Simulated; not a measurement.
# EuF2, r2SCANh: a self-consistent calculation at fixed positions

Program: an electronic-structure code (development build), plane waves with its own PAW datasets. The cell matches entry 1010395 of the Crystallography Open Database, at 1.019 times its volume per atom.

## Input

Lengths are in Å, energies in eV and positions fractional. Keys for the starting density, mixing and convergence are left out.

```yaml
crystal:
  lattice:
    - [0.0, 2.91608452, 2.91608452]
    - [2.91608452, 0.0, 2.91608452]
    - [2.91608452, 2.91608452, 0.0]
  atoms:
    - { symbol: Eu, position: [0.0, 0.0, 0.0], spin: 7.0 }
    - { symbol: F, position: [0.25, 0.25, 0.25] }
    - { symbol: F, position: [0.75, 0.75, 0.75] }
kpoints:
  mp_grid: { grid: [5, 5, 5], shift: [0, 0, 0] }
magnetization:
  spin_polarized: true
scf:
  occupations: { method: fermi_dirac }
hamiltonian:
  pseudopotentials: { kind: paw }
  xc: r2scanh
basis:
  ecutwfc: 500
```

## Result

- Free energy: -10405.0097 eV per cell, -3468.3366 eV per atom (its zero depends on the PAW datasets)
- Energy extrapolated to zero smearing: -10405.0096 eV per cell
- Valence electrons: 31
- k-points at the start of the run: 10
- Spin: collinear
- Total spin moment of the cell: about 7.0 μB

Electrons near each atom are the smooth valence density's integral over a sphere (radii in Å: Eu 1.40, F 0.96). The spheres may overlap, only waves up to 11 Å⁻¹ are summed, and the values aren't ionic charges. The spin moments are the program's own, from other spheres that don't overlap.

| Atom | Electrons | Spin moment, μB |
|---|---|---|
| Eu 1 | 14.85 | 6.81 |
| F 2 | 6.76 | -0.01 |
| F 3 | 6.76 | -0.01 |

Long-wave Fourier components of the smooth valence density, as its integral over the cell times exp(-iG·r), in electrons:

| h k l | d, Å | Re | Im |
|---|---|---|---|
| 0 0 1 | 3.367 | 10.8 | 0.00 |
| 0 1 0 | 3.367 | 10.8 | 0.00 |
| 1 0 0 | 3.367 | 10.8 | 0.00 |
| 1 1 1 | 3.367 | 10.8 | 0.00 |
| 0 1 1 | 2.916 | -1.35 | 0.00 |
| 1 0 1 | 2.916 | -1.35 | 0.00 |
| 1 1 0 | 2.916 | -1.35 | 0.00 |
| 0 1 -1 | 2.062 | 14.7 | 0.00 |
| 1 0 -1 | 2.062 | 14.7 | 0.00 |
| 1 1 2 | 2.062 | 14.7 | 0.00 |
| 1 2 1 | 2.062 | 14.7 | 0.00 |
| 1 -1 0 | 2.062 | 14.7 | 0.00 |
| 2 1 1 | 2.062 | 14.7 | 0.00 |
| 0 1 2 | 1.758 | 4.84 | 0.00 |

This state isn't known to be the ground state.
